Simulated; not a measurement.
# Hf2W4, r2SCAN: a self-consistent calculation at fixed positions

Program: an electronic-structure code (development build), plane waves with its own PAW datasets. The cell is disordered. It was generated, and needn't be a real material.

## Input

Lengths are in Å, energies in eV and positions fractional. Keys for the starting density, mixing and convergence are left out.

```yaml
crystal:
  lattice:
    - [4.879345, -0.265771, -0.131422]
    - [-0.15402, 4.86547, -0.234146]
    - [1.231872, -1.012427, 4.811339]
  atoms:
    - { symbol: Hf, position: [0.791927, 0.658327, 0.113229] }
    - { symbol: Hf, position: [0.03281, 0.124212, 0.905224] }
    - { symbol: W, position: [0.426355, 0.725423, 0.803485] }
    - { symbol: W, position: [0.04056, 0.545568, 0.501842] }
    - { symbol: W, position: [0.450066, 0.2009, 0.195507] }
    - { symbol: W, position: [0.615881, 0.20358, 0.658759] }
kpoints:
  mp_grid: { grid: [4, 4, 4], shift: [0.5, 0.0, 0.5] }
magnetization:
  spin_polarized: false
scf:
  occupations: { method: fermi_dirac, width: 0.021 }
  lower_state_search: "off"
hamiltonian:
  pseudopotentials: { kind: paw }
  xc: r2scan
basis:
  ecutwfc: 500
```

## Result

- Free energy: -73049.4370 eV per cell, -12174.9062 eV per atom (its zero depends on the PAW datasets)
- Energy extrapolated to zero smearing: -73049.4322 eV per cell
- Valence electrons: 108
- k-points at the start of the run: 32
- Spin: not polarised

Electrons near each atom are the smooth valence density's integral over a sphere (radii in Å: Hf 1.40, W 1.40). The spheres may overlap, only waves up to 11 Å⁻¹ are summed, and the values aren't ionic charges.

| Atom | Electrons |
|---|---|
| Hf 1 | 24.30 |
| Hf 2 | 24.33 |
| W 3 | 12.65 |
| W 4 | 12.50 |
| W 5 | 12.70 |
| W 6 | 12.75 |

Long-wave Fourier components of the smooth valence density, as its integral over the cell times exp(-iG·r), in electrons:

| h k l | d, Å | Re | Im |
|---|---|---|---|
| 0 0 1 | 4.790 | 25.2 | 7.16 |
| 1 0 0 | 4.758 | 9.59 | 12.9 |
| 0 1 0 | 4.713 | -1.96 | -3.91 |
| 0 1 -1 | 3.855 | 2.28 | -9.92 |
| 1 0 1 | 3.808 | 20.0 | 10.2 |
| 1 -1 0 | 3.397 | 10.2 | -8.89 |
| 1 -1 1 | 3.331 | 7.33 | -7.57 |
| 1 1 0 | 3.302 | -10.9 | -9.63 |
| 1 0 -1 | 3.063 | -1.04 | 4.78 |
| 0 1 1 | 3.016 | 18.2 | 14.4 |
| 1 1 -1 | 2.744 | -9.59 | -46.3 |
| 1 1 1 | 2.694 | 8.92 | 2.98 |
| 1 -1 -1 | 2.423 | 44.5 | 4.94 |
| 0 0 2 | 2.395 | 2.26 | -5.98 |

This state isn't known to be the ground state.
